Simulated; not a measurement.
# CdNa4P2, PBE: a self-consistent calculation at fixed positions

Program: an electronic-structure code (development build), plane waves with its own PAW datasets. The cell is strained, with displaced atoms. It was generated, and needn't be a real material.

## Input

Lengths are in Å, energies in eV and positions fractional. Keys for the starting density, mixing and convergence are left out.

```yaml
crystal:
  lattice:
    - [2.807068, 4.970217, 0.016095]
    - [-2.955955, 5.056177, 0.002792]
    - [-2.885265, 1.731307, 9.043068]
  atoms:
    - { symbol: Cd, position: [0.991506, 0.988919, 0.005809] }
    - { symbol: Na, position: [0.396091, 0.199213, 0.196252] }
    - { symbol: Na, position: [0.63181, 0.724904, 0.824364] }
    - { symbol: P, position: [0.063196, 0.819261, 0.238952] }
    - { symbol: P, position: [0.911081, 0.166398, 0.734066] }
    - { symbol: Na, position: [0.19764, 0.564978, 0.635948] }
    - { symbol: Na, position: [0.803983, 0.454787, 0.3986] }
kpoints:
  mp_grid: { grid: [4, 4, 2], shift: [0.0, 0.5, 0.5] }
magnetization:
  spin_polarized: false
scf:
  occupations: { method: fermi_dirac }
  lower_state_search: "off"
hamiltonian:
  pseudopotentials: { kind: paw }
  xc: pbe
basis:
  ecutwfc: 420
```

## Result

- Free energy: -15712.0181 eV per cell, -2244.5740 eV per atom (its zero depends on the PAW datasets)
- Energy extrapolated to zero smearing: -15712.0146 eV per cell
- Valence electrons: 66
- k-points at the start of the run: 16
- Spin: not polarised

Electrons near each atom are the smooth valence density's integral over a sphere (radii in Å: Cd 1.40, Na 1.40, P 1.39). The spheres may overlap, only waves up to 11 Å⁻¹ are summed, and the values aren't ionic charges.

| Atom | Electrons |
|---|---|
| Cd 1 | 19.06 |
| Na 2 | 8.14 |
| Na 3 | 8.14 |
| P 4 | 4.59 |
| P 5 | 4.24 |
| Na 6 | 8.13 |
| Na 7 | 8.14 |

Long-wave Fourier components of the smooth valence density, as its integral over the cell times exp(-iG·r), in electrons:

| h k l | d, Å | Re | Im |
|---|---|---|---|
| 0 0 1 | 9.046 | 13.0 | 0.24 |
| 0 1 1 | 4.973 | 17.0 | -2.16 |
| 1 1 0 | 4.925 | 11.8 | 1.14 |
| 1 0 0 | 4.857 | 17.0 | 2.40 |
| 0 1 0 | 4.745 | 6.83 | 2.48 |
| 1 1 1 | 4.707 | 15.4 | 4.54 |
| 1 0 -1 | 4.626 | 11.3 | 0.00 |
| 0 0 2 | 4.523 | 0.23 | -1.35 |
| 0 1 2 | 4.052 | 5.33 | -2.99 |
| 1 1 -1 | 4.024 | 8.70 | -0.08 |
| 1 0 1 | 4.001 | 5.59 | 1.12 |
| 0 1 -1 | 3.705 | 36.3 | 6.46 |
| 1 1 2 | 3.689 | 38.8 | -4.23 |
| 1 0 -2 | 3.639 | 37.8 | 5.79 |

This state isn't known to be the ground state.
